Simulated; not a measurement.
# Eu8S16, r2SCAN: a self-consistent calculation at fixed positions

Program: an electronic-structure code (development build), plane waves with its own PAW datasets. The cell is disordered. It was generated, and needn't be a real material.

## Input

Lengths are in Å, energies in eV and positions fractional. Keys for the starting density, mixing and convergence are left out.

```yaml
crystal:
  lattice:
    - [7.676348, -0.011535, -1.333256]
    - [-0.626584, 8.080357, 0.361262]
    - [-0.138068, -0.950235, 9.014874]
  atoms:
    - { symbol: Eu, position: [0.395244, 0.341898, 0.610119] }
    - { symbol: Eu, position: [0.644925, 0.511542, 0.963828] }
    - { symbol: Eu, position: [0.266954, 0.861367, 0.607413] }
    - { symbol: Eu, position: [0.393785, 0.844179, 0.009012] }
    - { symbol: Eu, position: [0.557272, 0.039194, 0.383497] }
    - { symbol: Eu, position: [0.291537, 0.281059, 0.13064] }
    - { symbol: Eu, position: [0.825661, 0.716742, 0.316937] }
    - { symbol: Eu, position: [0.889756, 0.240103, 0.792616] }
    - { symbol: S, position: [0.200403, 0.489007, 0.831559] }
    - { symbol: S, position: [0.908205, 0.217, 0.367412] }
    - { symbol: S, position: [0.609442, 0.643601, 0.547786] }
    - { symbol: S, position: [0.052157, 0.925781, 0.841857] }
    - { symbol: S, position: [0.656593, 0.907242, 0.689744] }
    - { symbol: S, position: [0.741269, 0.103573, 0.129017] }
    - { symbol: S, position: [0.169919, 0.81314, 0.237122] }
    - { symbol: S, position: [0.905453, 0.963014, 0.575327] }
    - { symbol: S, position: [0.792528, 0.897095, 0.947395] }
    - { symbol: S, position: [0.001942, 0.569185, 0.591222] }
    - { symbol: S, position: [0.051647, 0.540435, 0.036109] }
    - { symbol: S, position: [0.530545, 0.154602, 0.900123] }
    - { symbol: S, position: [0.376183, 0.625866, 0.333805] }
    - { symbol: S, position: [0.121057, 0.468225, 0.382006] }
    - { symbol: S, position: [0.841713, 0.693244, 0.7617] }
    - { symbol: S, position: [0.740794, 0.386719, 0.500005] }
kpoints:
  mp_grid: { grid: [3, 3, 2], shift: [0.0, 0.5, 0.0] }
magnetization:
  spin_polarized: false
scf:
  occupations: { method: fermi_dirac }
hamiltonian:
  pseudopotentials: { kind: paw }
  xc: r2scan
basis:
  ecutwfc: 500
```

## Result

- Free energy: -84685.7571 eV per cell, -3528.5732 eV per atom (its zero depends on the PAW datasets)
- Energy extrapolated to zero smearing: -84685.1542 eV per cell
- Valence electrons: 232
- k-points at the start of the run: 10
- Spin: not polarised

Electrons near each atom are the smooth valence density's integral over a sphere (radii in Å: Eu 1.40, S 1.32). The spheres may overlap, only waves up to 11 Å⁻¹ are summed, and the values aren't ionic charges.

| Atom | Electrons |
|---|---|
| Eu 1 | 14.69 |
| Eu 2 | 14.74 |
| Eu 3 | 14.68 |
| Eu 4 | 14.69 |
| Eu 5 | 14.75 |
| Eu 6 | 14.65 |
| Eu 7 | 14.68 |
| Eu 8 | 14.67 |
| S 9 | 5.30 |
| S 10 | 5.23 |
| S 11 | 5.42 |
| S 12 | 5.41 |
| S 13 | 5.47 |
| S 14 | 5.25 |
| S 15 | 5.26 |
| S 16 | 5.38 |
| S 17 | 5.38 |
| S 18 | 5.40 |
| S 19 | 5.23 |
| S 20 | 5.33 |
| S 21 | 5.29 |
| S 22 | 5.31 |
| S 23 | 5.47 |
| S 24 | 5.37 |

Long-wave Fourier components of the smooth valence density, as its integral over the cell times exp(-iG·r), in electrons:

| h k l | d, Å | Re | Im |
|---|---|---|---|
| 0 0 1 | 8.883 | -4.03 | 10.1 |
| 0 1 0 | 8.060 | 0.07 | 7.23 |
| 1 0 0 | 7.620 | -14.3 | 6.26 |
| 1 0 -1 | 6.422 | 0.36 | -9.00 |
| 0 1 -1 | 6.209 | -11.5 | -3.00 |
| 1 -1 0 | 5.829 | -7.96 | -3.47 |
| 0 1 1 | 5.755 | 1.98 | -5.77 |
| 1 0 1 | 5.304 | -6.36 | 5.51 |
| 1 1 0 | 5.285 | -10.2 | 6.22 |
| 1 -1 -1 | 5.091 | 4.23 | 4.62 |
| 1 1 -1 | 4.957 | -8.67 | -40.6 |
| 1 -1 1 | 4.682 | 4.08 | 3.13 |
| 0 0 2 | 4.442 | 13.0 | 2.77 |
| 1 1 1 | 4.216 | 15.0 | 9.83 |

This state isn't known to be the ground state.
